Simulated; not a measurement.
# Ti2Pb2O6, r2SCAN: a self-consistent calculation at fixed positions

Program: an electronic-structure code (development build), plane waves with its own PAW datasets. The cell matches entry 1525905 of the Crystallography Open Database, at 0.965 times its volume per atom.

## Input

Lengths are in Å, energies in eV and positions fractional. Keys for the starting density, mixing and convergence are left out.

```yaml
crystal:
  lattice:
    - [7.70823711, 0.0, 0.0]
    - [0.0, 3.85411855, 0.0]
    - [0.0, 0.0, 4.10185113]
  atoms:
    - { symbol: Ti, position: [0.0, 0.0, 0.0337] }
    - { symbol: Ti, position: [0.5, 0.0, 0.0337] }
    - { symbol: Pb, position: [0.25, 0.5, 0.5] }
    - { symbol: Pb, position: [0.75, 0.5, 0.5] }
    - { symbol: O, position: [0.0, 0.0, 0.6088] }
    - { symbol: O, position: [0.5, 0.0, 0.6088] }
    - { symbol: O, position: [0.25, 0.0, 0.1123] }
    - { symbol: O, position: [0.75, 0.0, 0.1123] }
    - { symbol: O, position: [0.0, 0.5, 0.1123] }
    - { symbol: O, position: [0.5, 0.5, 0.1123] }
kpoints:
  mp_grid: { grid: [3, 5, 5], shift: [0.0, 0.0, 0.5] }
magnetization:
  spin_polarized: true
scf:
  occupations: { method: fermi_dirac }
hamiltonian:
  pseudopotentials: { kind: paw }
  xc: r2scan
basis:
  ecutwfc: 500
```

## Result

- Free energy: -32271.6648 eV per cell, -3227.1665 eV per atom (its zero depends on the PAW datasets)
- Energy extrapolated to zero smearing: -32271.6648 eV per cell
- Valence electrons: 88
- k-points at the start of the run: 18
- Spin: collinear, with every site's spin moment under 0.01 μB

Electrons near each atom are the smooth valence density's integral over a sphere (radii in Å: Ti 1.40, Pb 1.40, O 0.95). The spheres may overlap, only waves up to 11 Å⁻¹ are summed, and the values aren't ionic charges.

| Atom | Electrons |
|---|---|
| Ti 1 | 12.22 |
| Ti 2 | 12.22 |
| Pb 3 | 11.85 |
| Pb 4 | 11.85 |
| O 5 | 5.76 |
| O 6 | 5.76 |
| O 7 | 5.77 |
| O 8 | 5.77 |
| O 9 | 5.77 |
| O 10 | 5.77 |

Long-wave Fourier components of the smooth valence density, as its integral over the cell times exp(-iG·r), in electrons:

| h k l | d, Å | Re | Im |
|---|---|---|---|
| 0 0 1 | 4.102 | 5.73 | -10.5 |
| 2 0 0 | 3.854 | 8.65 | 0.00 |
| 0 1 0 | 3.854 | 8.65 | 0.00 |
| 2 0 1 | 2.809 | 20.5 | 2.58 |
| 2 0 -1 | 2.809 | 20.5 | -2.58 |
| 0 1 1 | 2.809 | 20.5 | 2.58 |
| 0 1 -1 | 2.809 | 20.5 | -2.58 |
| 2 1 0 | 2.725 | 18.2 | 0.00 |
| 2 -1 0 | 2.725 | 18.2 | 0.00 |
| 2 1 1 | 2.270 | -16.2 | 11.6 |
| 2 1 -1 | 2.270 | -16.2 | -11.6 |
| 2 -1 1 | 2.270 | -16.2 | 11.6 |
| 2 -1 -1 | 2.270 | -16.2 | -11.6 |
| 0 0 2 | 2.051 | 21.2 | -22.9 |

This state isn't known to be the ground state.
